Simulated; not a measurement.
# AsB, r2SCAN: a self-consistent calculation at fixed positions

Program: an electronic-structure code (development build), plane waves with its own PAW datasets. The cell is a known structure type with other elements put in, at an estimated volume. It was generated, and needn't be a real material.

## Input

Lengths are in Å, energies in eV and positions fractional. Keys for the starting density, mixing and convergence are left out.

```yaml
crystal:
  lattice:
    - [0.0, 2.416135, 2.416135]
    - [2.416135, 0.0, 2.416135]
    - [2.416135, 2.416135, 0.0]
  atoms:
    - { symbol: As, position: [0.25, 0.25, 0.25] }
    - { symbol: B, position: [0.0, 0.0, 0.0] }
kpoints:
  mp_grid: { grid: [6, 6, 6], shift: [0.0, 0.0, 0.0] }
magnetization:
  spin_polarized: false
scf:
  occupations: { method: cold, width: 0.0524 }
  lower_state_search: "off"
hamiltonian:
  pseudopotentials: { kind: paw }
  xc: r2scan
basis:
  ecutwfc: 500
```

## Result

- Free energy: -5021.3126 eV per cell, -2510.6563 eV per atom (its zero depends on the PAW datasets)
- Energy extrapolated to zero smearing: -5021.3126 eV per cell
- Valence electrons: 18
- k-points at the start of the run: 16
- Spin: not polarised

Electrons near each atom are the smooth valence density's integral over a sphere (radii in Å: As 1.40, B 1.15). The spheres may overlap, only waves up to 11 Å⁻¹ are summed, and the values aren't ionic charges.

| Atom | Electrons |
|---|---|
| As 1 | 14.53 |
| B 2 | 2.99 |

Long-wave Fourier components of the smooth valence density, as its integral over the cell times exp(-iG·r), in electrons:

| h k l | d, Å | Re | Im |
|---|---|---|---|
| 0 0 1 | 2.790 | 1.28 | -9.58 |
| 0 1 0 | 2.790 | 1.28 | -9.58 |
| 1 0 0 | 2.790 | 1.28 | -9.58 |
| 1 1 1 | 2.790 | 1.28 | 9.58 |
| 0 1 1 | 2.416 | -7.68 | 0.00 |
| 1 0 1 | 2.416 | -7.68 | 0.00 |
| 1 1 0 | 2.416 | -7.68 | 0.00 |
| 0 1 -1 | 1.708 | 6.18 | 0.00 |
| 1 0 -1 | 1.708 | 6.18 | 0.00 |
| 1 1 2 | 1.708 | 6.18 | 0.00 |
| 1 2 1 | 1.708 | 6.18 | 0.00 |
| 1 -1 0 | 1.708 | 6.18 | 0.00 |
| 2 1 1 | 1.708 | 6.18 | 0.00 |
| 0 1 2 | 1.457 | -0.05 | 4.83 |

This state isn't known to be the ground state.
